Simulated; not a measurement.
# Zn2GaCuSe4, HSE06: a self-consistent calculation at fixed positions

Program: an electronic-structure code (development build), plane waves with its own PAW datasets. The cell is a known structure type with other elements put in, then strained and with its atoms displaced. It was generated, and needn't be a real material.

## Input

Lengths are in Å, energies in eV and positions fractional. Keys for the starting density, mixing and convergence are left out.

```yaml
crystal:
  lattice:
    - [0.003317, 5.627138, -0.141333]
    - [5.670715, 0.003317, -0.138275]
    - [2.973513, 2.954743, -5.453585]
  atoms:
    - { symbol: Zn, position: [0.721292, 0.244933, 0.494105] }
    - { symbol: Zn, position: [0.212197, 0.713281, 0.501551] }
    - { symbol: Ga, position: [0.004641, 0.010064, 0.968943] }
    - { symbol: Cu, position: [0.46886, 0.498283, 0.991524] }
    - { symbol: Se, position: [0.579532, 0.618115, 0.254112] }
    - { symbol: Se, position: [0.392562, 0.888647, 0.721268] }
    - { symbol: Se, position: [0.101132, 0.11083, 0.257725] }
    - { symbol: Se, position: [0.887233, 0.382975, 0.737639] }
kpoints:
  mp_grid: { grid: [2, 2, 2], shift: [0, 0, 0] }
magnetization:
  spin_polarized: false
scf:
  occupations: { method: fermi_dirac }
hamiltonian:
  pseudopotentials: { kind: paw }
  xc: hse06
basis:
  ecutwfc: 420
```

## Result

The hybrid ran on the mesh above. Its free energy and density were then corrected to a 4×4×4 mesh, by adding the change that a PBE run showed between the two meshes.

- Free energy: -38931.4315 eV per cell, -4866.4289 eV per atom (its zero depends on the PAW datasets)
- Valence electrons: 120
- k-points at the start of the run: 8
- Spin: not polarised

Electrons near each atom are the smooth valence density's integral over a sphere (radii in Å: Zn 1.40, Ga 1.40, Cu 1.40, Se 1.40). The spheres may overlap, only waves up to 11 Å⁻¹ are summed, and the values aren't ionic charges.

| Atom | Electrons |
|---|---|
| Zn 1 | 11.61 |
| Zn 2 | 11.91 |
| Ga 3 | 12.05 |
| Cu 4 | 18.66 |
| Se 5 | 15.23 |
| Se 6 | 15.35 |
| Se 7 | 15.20 |
| Se 8 | 15.49 |

Long-wave Fourier components of the smooth valence density, as its integral over the cell times exp(-iG·r), in electrons:

| h k l | d, Å | Re | Im |
|---|---|---|---|
| 0 0 1 | 5.304 | 2.79 | 2.51 |
| 0 1 1 | 5.104 | -4.99 | -0.34 |
| 1 0 1 | 5.076 | -6.95 | -0.47 |
| 0 1 0 | 4.896 | -7.36 | -1.05 |
| 1 0 0 | 4.865 | -6.50 | -4.72 |
| 1 -1 0 | 3.992 | 6.76 | 6.33 |
| 1 1 1 | 3.989 | 8.81 | -8.41 |
| 1 1 2 | 3.304 | 33.0 | 59.4 |
| 1 -1 1 | 3.191 | 45.8 | -37.7 |
| 1 -1 -1 | 3.188 | 40.7 | 46.2 |
| 1 1 0 | 3.083 | 42.2 | -35.3 |
| 0 1 2 | 3.069 | -5.46 | 0.01 |
| 1 0 2 | 3.065 | -6.30 | 1.41 |
| 0 1 -1 | 2.934 | -5.70 | -1.77 |

This state isn't known to be the ground state.
